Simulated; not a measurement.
# Si4Hf4, a composed functional: a self-consistent calculation at fixed positions

Program: an electronic-structure code (development build), plane waves with its own PAW datasets. The cell is a known structure type with other elements put in, then strained and with its atoms displaced. It was generated, and needn't be a real material.

## Input

Lengths are in Å, energies in eV and positions fractional. Keys for the starting density, mixing and convergence are left out.

```yaml
crystal:
  lattice:
    - [5.284901, 0.094122, 0.018627]
    - [0.094122, 5.154878, -0.051398]
    - [0.018627, -0.051398, 5.27419]
  atoms:
    - { symbol: Si, position: [0.850431, 0.848013, 0.839792] }
    - { symbol: Si, position: [0.667548, 0.154809, 0.333306] }
    - { symbol: Si, position: [0.360547, 0.628836, 0.159817] }
    - { symbol: Si, position: [0.156221, 0.339481, 0.642564] }
    - { symbol: Hf, position: [0.140722, 0.164031, 0.162449] }
    - { symbol: Hf, position: [0.359966, 0.869875, 0.664721] }
    - { symbol: Hf, position: [0.645157, 0.346091, 0.834229] }
    - { symbol: Hf, position: [0.848056, 0.659822, 0.325992] }
kpoints:
  mp_grid: { grid: [2, 2, 2], shift: [0, 0, 0] }
magnetization:
  spin_polarized: false
scf:
  occupations: { method: methfessel_paxton, width: 0.0878 }
hamiltonian:
  pseudopotentials: { kind: paw }
  xc: { exchange: pbesol, correlation: pbesol, exx: { coeff: 0.403 } }
basis:
  ecutwfc: 420
```

## Result

The hybrid ran on the mesh above. Its free energy and density were then corrected to a 4×4×4 mesh, by adding the change that a PBEsol run showed between the two meshes.

- Free energy: -65121.1736 eV per cell, -8140.1467 eV per atom (its zero depends on the PAW datasets)
- Valence electrons: 120
- k-points at the start of the run: 8
- Spin: not polarised

Electrons near each atom are the smooth valence density's integral over a sphere (radii in Å: Si 1.40, Hf 1.40). The spheres may overlap, only waves up to 11 Å⁻¹ are summed, and the values aren't ionic charges.

| Atom | Electrons |
|---|---|
| Si 1 | 3.44 |
| Si 2 | 3.48 |
| Si 3 | 3.46 |
| Si 4 | 3.45 |
| Hf 5 | 24.06 |
| Hf 6 | 24.01 |
| Hf 7 | 24.07 |
| Hf 8 | 24.04 |

Long-wave Fourier components of the smooth valence density, as its integral over the cell times exp(-iG·r), in electrons:

| h k l | d, Å | Re | Im |
|---|---|---|---|
| 1 0 0 | 5.282 | -0.82 | 1.62 |
| 0 0 1 | 5.273 | 1.18 | -0.64 |
| 0 1 0 | 5.152 | 1.86 | -2.74 |
| 1 1 0 | 3.757 | -3.96 | -32.8 |
| 1 0 1 | 3.746 | 2.40 | -38.2 |
| 0 1 -1 | 3.722 | -4.21 | -31.8 |
| 1 0 -1 | 3.718 | 0.36 | 39.1 |
| 0 1 1 | 3.649 | -0.65 | -25.7 |
| 1 -1 0 | 3.623 | 1.85 | -31.5 |
| 1 1 -1 | 3.073 | 12.7 | -34.6 |
| 1 1 1 | 3.046 | 14.3 | 35.4 |
| 1 -1 1 | 3.013 | 16.3 | -36.8 |
| 1 -1 -1 | 2.960 | 9.34 | 38.1 |
| 2 0 0 | 2.641 | -16.2 | -0.35 |

This state isn't known to be the ground state.
